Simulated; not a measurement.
# Cu2Sn2O6, a composed functional: a self-consistent calculation at fixed positions

Program: an electronic-structure code (development build), plane waves with its own PAW datasets. The cell is a known structure type with other elements put in, then strained and with its atoms displaced. It was generated, and needn't be a real material.

## Input

Lengths are in Å, energies in eV and positions fractional. Keys for the starting density, mixing and convergence are left out.

```yaml
crystal:
  lattice:
    - [0.006694, -3.005017, 4.390488]
    - [2.485788, -1.70701, -4.39454]
    - [3.217054, 1.697982, 4.397045]
  atoms:
    - { symbol: Cu, position: [0.630217, 0.363971, 0.080964] }
    - { symbol: Cu, position: [0.356642, 0.662728, 0.934264] }
    - { symbol: Sn, position: [0.877329, 0.171275, 0.449427] }
    - { symbol: Sn, position: [0.171138, 0.866551, 0.544818] }
    - { symbol: O, position: [0.076751, 0.574138, 0.72069] }
    - { symbol: O, position: [0.432083, 0.20723, 0.763001] }
    - { symbol: O, position: [0.779374, 0.955348, 0.74334] }
    - { symbol: O, position: [0.953299, 0.473057, 0.277952] }
    - { symbol: O, position: [0.579276, 0.805759, 0.255574] }
    - { symbol: O, position: [0.222745, 0.036664, 0.273654] }
kpoints:
  mp_grid: { grid: [4, 4, 4], shift: [0.5, 0.5, 0.5] }
magnetization:
  spin_polarized: false
scf:
  occupations: { method: fermi_dirac }
  lower_state_search: "off"
hamiltonian:
  pseudopotentials: { kind: paw }
  xc: { exchange: rpw86, correlation: lda }
basis:
  ecutwfc: 420
```

## Result

- Free energy: -29112.1644 eV per cell, -2911.2164 eV per atom (its zero depends on the PAW datasets)
- Energy extrapolated to zero smearing: -29111.9976 eV per cell
- Valence electrons: 102
- k-points at the start of the run: 32
- Spin: not polarised

Electrons near each atom are the smooth valence density's integral over a sphere (radii in Å: Cu 1.40, Sn 1.40, O 0.95). The spheres may overlap, only waves up to 11 Å⁻¹ are summed, and the values aren't ionic charges.

| Atom | Electrons |
|---|---|
| Cu 1 | 18.21 |
| Cu 2 | 18.28 |
| Sn 3 | 12.75 |
| Sn 4 | 13.07 |
| O 5 | 5.77 |
| O 6 | 5.74 |
| O 7 | 5.71 |
| O 8 | 5.73 |
| O 9 | 5.74 |
| O 10 | 5.83 |

Long-wave Fourier components of the smooth valence density, as its integral over the cell times exp(-iG·r), in electrons:

| h k l | d, Å | Re | Im |
|---|---|---|---|
| 0 0 1 | 4.801 | 6.78 | -1.74 |
| 0 1 0 | 4.398 | -4.05 | 1.87 |
| 1 -1 1 | 4.394 | -7.34 | -1.43 |
| 1 0 0 | 4.388 | -7.00 | -3.33 |
| 0 1 -1 | 3.888 | -14.5 | 0.20 |
| 1 0 1 | 3.887 | -18.1 | 0.97 |
| 1 -1 0 | 3.878 | -17.3 | -1.39 |
| 1 -1 2 | 2.841 | -32.6 | 0.18 |
| 0 1 1 | 2.839 | -32.8 | 3.88 |
| 1 0 -1 | 2.834 | -38.5 | 0.58 |
| 1 1 0 | 2.665 | 28.7 | -3.11 |
| 1 -2 1 | 2.665 | 32.7 | 5.92 |
| 2 -1 1 | 2.660 | 28.3 | 1.91 |
| 1 0 2 | 2.446 | 5.54 | -0.73 |

This state isn't known to be the ground state.
